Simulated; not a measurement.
# Lu, PBE with spin-orbit coupling: a self-consistent calculation at fixed positions

Program: an electronic-structure code (development build), plane waves with its own PAW datasets. The cell is a known structure type with other elements put in, at an estimated volume. It was generated, and needn't be a real material.

## Input

Lengths are in Å, energies in eV and positions fractional. Keys for the starting density, mixing and convergence are left out.

```yaml
crystal:
  lattice:
    - [-2.233536, 2.233536, 2.233536]
    - [2.233536, -2.233536, 2.233536]
    - [2.233536, 2.233536, -2.233536]
  atoms:
    - { symbol: Lu, position: [0.0, 0.0, 0.0] }
kpoints:
  mp_grid: { grid: [6, 6, 6], shift: [0.5, 0.5, 0.5] }
magnetization:
  noncollinear: true
  spin_orbit: true
scf:
  occupations: { method: fermi_dirac, width: 0.0537 }
hamiltonian:
  pseudopotentials: { kind: paw_fr }
  xc: pbe
basis:
  ecutwfc: 420
```

## Result

- Free energy: -14748.8614 eV per cell, -14748.8614 eV per atom (its zero depends on the PAW datasets)
- Energy extrapolated to zero smearing: -14748.8494 eV per cell
- Valence electrons: 25
- k-points at the start of the run: 14
- Spin: spinor wavefunctions, with every site's spin moment under 0.01 μB

Electrons near each atom are the smooth valence density's integral over a sphere (radii in Å: Lu 1.40). The spheres may overlap, only waves up to 11 Å⁻¹ are summed, and the values aren't ionic charges.

| Atom | Electrons |
|---|---|
| Lu 1 | 22.53 |

Long-wave Fourier components of the smooth valence density, as its integral over the cell times exp(-iG·r), in electrons:

| h k l | d, Å | Re | Im |
|---|---|---|---|
| 0 0 1 | 3.159 | 17.5 | 0.00 |
| 0 1 0 | 3.159 | 17.5 | 0.00 |
| 0 1 -1 | 3.159 | 17.5 | 0.00 |
| 1 0 0 | 3.159 | 17.5 | 0.00 |
| 1 0 -1 | 3.159 | 17.5 | 0.00 |
| 1 -1 0 | 3.159 | 17.5 | 0.00 |
| 1 1 -1 | 2.233 | 14.1 | 0.00 |
| 1 -1 1 | 2.233 | 14.1 | 0.00 |
| 1 -1 -1 | 2.233 | 14.1 | 0.00 |
| 0 1 1 | 1.824 | 11.4 | 0.00 |
| 0 1 -2 | 1.824 | 11.4 | 0.00 |
| 0 2 -1 | 1.824 | 11.4 | 0.00 |
| 1 0 1 | 1.824 | 11.4 | 0.00 |
| 1 0 -2 | 1.824 | 11.4 | 0.00 |

This state isn't known to be the ground state.
